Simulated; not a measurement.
# O10Sr2CsTa3, BLYP: a self-consistent calculation at fixed positions

Program: an electronic-structure code (development build), plane waves with its own PAW datasets. The cell is a slab in vacuum. It was generated, and needn't be a real material.

## Input

Lengths are in Å, energies in eV and positions fractional. Keys for the starting density, mixing and convergence are left out.

```yaml
crystal:
  lattice:
    - [5.589281, 0.0, 0.0]
    - [-3.081945, -16.099836, 0.0]
    - [0.0, 0.0, 12.874751]
  atoms:
    - { symbol: O, position: [0.693734, 0.243067, 0.090169] }
    - { symbol: O, position: [0.203384, 0.244908, 0.087815] }
    - { symbol: O, position: [0.936317, 0.714427, 0.192841] }
    - { symbol: O, position: [0.427392, 0.714661, 0.191313] }
    - { symbol: Sr, position: [0.882056, 0.121599, 0.171881] }
    - { symbol: Sr, position: [0.74322, 0.840075, 0.11096] }
    - { symbol: O, position: [0.024268, 0.393622, 0.009951] }
    - { symbol: O, position: [0.127148, 0.5961, 0.055038] }
    - { symbol: Cs, position: [0.572489, 0.493007, 0.033599] }
    - { symbol: Ta, position: [0.460772, 0.253442, 0.203356] }
    - { symbol: Ta, position: [0.181148, 0.704869, 0.081319] }
    - { symbol: O, position: [0.375114, 0.103962, 0.169115] }
    - { symbol: O, position: [0.253902, 0.854437, 0.115973] }
    - { symbol: O, position: [0.581854, 0.995411, 0.035952] }
    - { symbol: O, position: [0.081504, 0.994514, 0.033066] }
    - { symbol: Ta, position: [0.318756, 0.978876, 0.143871] }
kpoints:
  mp_grid: { grid: [4, 2, 1], shift: [0.0, 0.0, 0.0] }
magnetization:
  spin_polarized: false
scf:
  occupations: { method: gaussian, width: 0.0105 }
  lower_state_search: "off"
hamiltonian:
  pseudopotentials: { kind: paw }
  xc: blyp
basis:
  ecutwfc: 420
```

## Result

- Free energy: -48361.6218 eV per cell, -3022.6014 eV per atom (its zero depends on the PAW datasets)
- Energy extrapolated to zero smearing: -48361.6191 eV per cell
- Valence electrons: 128
- k-points at the start of the run: 6
- Spin: not polarised

Electrons near each atom are the smooth valence density's integral over a sphere (radii in Å: O 0.95, Sr 1.40, Cs 1.40, Ta 1.40). The spheres may overlap, only waves up to 11 Å⁻¹ are summed, and the values aren't ionic charges.

| Atom | Electrons |
|---|---|
| O 1 | 5.46 |
| O 2 | 5.42 |
| O 3 | 5.49 |
| O 4 | 5.53 |
| Sr 5 | 7.94 |
| Sr 6 | 7.95 |
| O 7 | 5.20 |
| O 8 | 5.69 |
| Cs 9 | 6.65 |
| Ta 10 | 10.95 |
| Ta 11 | 11.74 |
| O 12 | 5.58 |
| O 13 | 5.61 |
| O 14 | 5.49 |
| O 15 | 5.48 |
| Ta 16 | 11.38 |

Long-wave Fourier components of the smooth valence density, as its integral over the cell times exp(-iG·r), in electrons:

| h k l | d, Å | Re | Im |
|---|---|---|---|
| 0 1 0 | 16.100 | 20.5 | 3.07 |
| 0 0 1 | 12.875 | 86.8 | -75.0 |
| 0 1 1 | 10.055 | 11.0 | -13.8 |
| 0 1 -1 | 10.055 | 9.47 | 24.5 |
| 0 2 0 | 8.050 | -12.9 | -8.01 |
| 0 2 1 | 6.826 | -9.64 | 19.1 |
| 0 2 -1 | 6.826 | 11.1 | -20.3 |
| 0 0 2 | 6.437 | 12.2 | -80.7 |
| 0 1 2 | 5.977 | -2.77 | -15.4 |
| 0 1 -2 | 5.977 | -16.2 | 26.0 |
| 1 -1 0 | 5.523 | -15.9 | -15.2 |
| 1 0 0 | 5.490 | -4.80 | -20.8 |
| 0 3 0 | 5.367 | 12.6 | 2.62 |
| 1 -1 1 | 5.075 | -28.3 | 1.80 |

This state isn't known to be the ground state.
